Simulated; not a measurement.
# Ag2Y2, r2SCAN: a self-consistent calculation at fixed positions

Program: an electronic-structure code (development build), plane waves with its own PAW datasets. The cell is strained, with displaced atoms. It was generated, and needn't be a real material.

## Input

Lengths are in Å, energies in eV and positions fractional. Keys for the starting density, mixing and convergence are left out.

```yaml
crystal:
  lattice:
    - [7.360411, 0.032287, -0.012679]
    - [0.016143, 3.596023, 0.005536]
    - [-0.006339, 0.005536, 3.613995]
  atoms:
    - { symbol: Ag, position: [0.034063, 0.957467, 0.959223] }
    - { symbol: Ag, position: [0.55012, 0.981264, 0.950724] }
    - { symbol: "Y", position: [0.235896, 0.559419, 0.542552] }
    - { symbol: "Y", position: [0.729695, 0.474924, 0.461079] }
kpoints:
  mp_grid: { grid: [3, 5, 5], shift: [0.0, 0.5, 0.0] }
magnetization:
  spin_polarized: false
scf:
  occupations: { method: fermi_dirac, width: 0.0169 }
  lower_state_search: "off"
hamiltonian:
  pseudopotentials: { kind: paw }
  xc: r2scan
basis:
  ecutwfc: 500
```

## Result

- Free energy: -22927.7364 eV per cell, -5731.9341 eV per atom (its zero depends on the PAW datasets)
- Energy extrapolated to zero smearing: -22927.7353 eV per cell
- Valence electrons: 60
- k-points at the start of the run: 38
- Spin: not polarised

Electrons near each atom are the smooth valence density's integral over a sphere (radii in Å: Ag 1.40, Y 1.40). The spheres may overlap, only waves up to 11 Å⁻¹ are summed, and the values aren't ionic charges.

| Atom | Electrons |
|---|---|
| Ag 1 | 18.22 |
| Ag 2 | 18.23 |
| Y 3 | 8.87 |
| Y 4 | 8.86 |

Long-wave Fourier components of the smooth valence density, as the integral over the cell of the density times exp(-iG·r), in electrons:

| h k l | d, Å | Re | Im |
|---|---|---|---|
| 1 0 0 | 7.360 | 0.10 | 1.68 |
| 2 0 0 | 3.680 | 12.2 | -17.3 |
| 0 0 1 | 3.614 | 15.2 | 8.12 |
| 0 1 0 | 3.596 | 15.8 | 6.75 |
| 1 0 -1 | 3.248 | -1.55 | 1.40 |
| 1 1 0 | 3.242 | 3.38 | 3.34 |
| 1 0 1 | 3.240 | 3.03 | 0.93 |
| 1 -1 0 | 3.220 | -2.93 | -1.20 |
| 2 1 0 | 2.583 | 28.8 | -6.36 |
| 2 0 -1 | 2.583 | 23.3 | -14.1 |
| 2 0 1 | 2.574 | 29.5 | -3.73 |
| 2 -1 0 | 2.561 | 24.3 | -11.9 |
| 0 1 1 | 2.553 | 26.8 | 9.20 |
| 0 1 -1 | 2.545 | 30.1 | -2.78 |

This state isn't known to be the ground state.
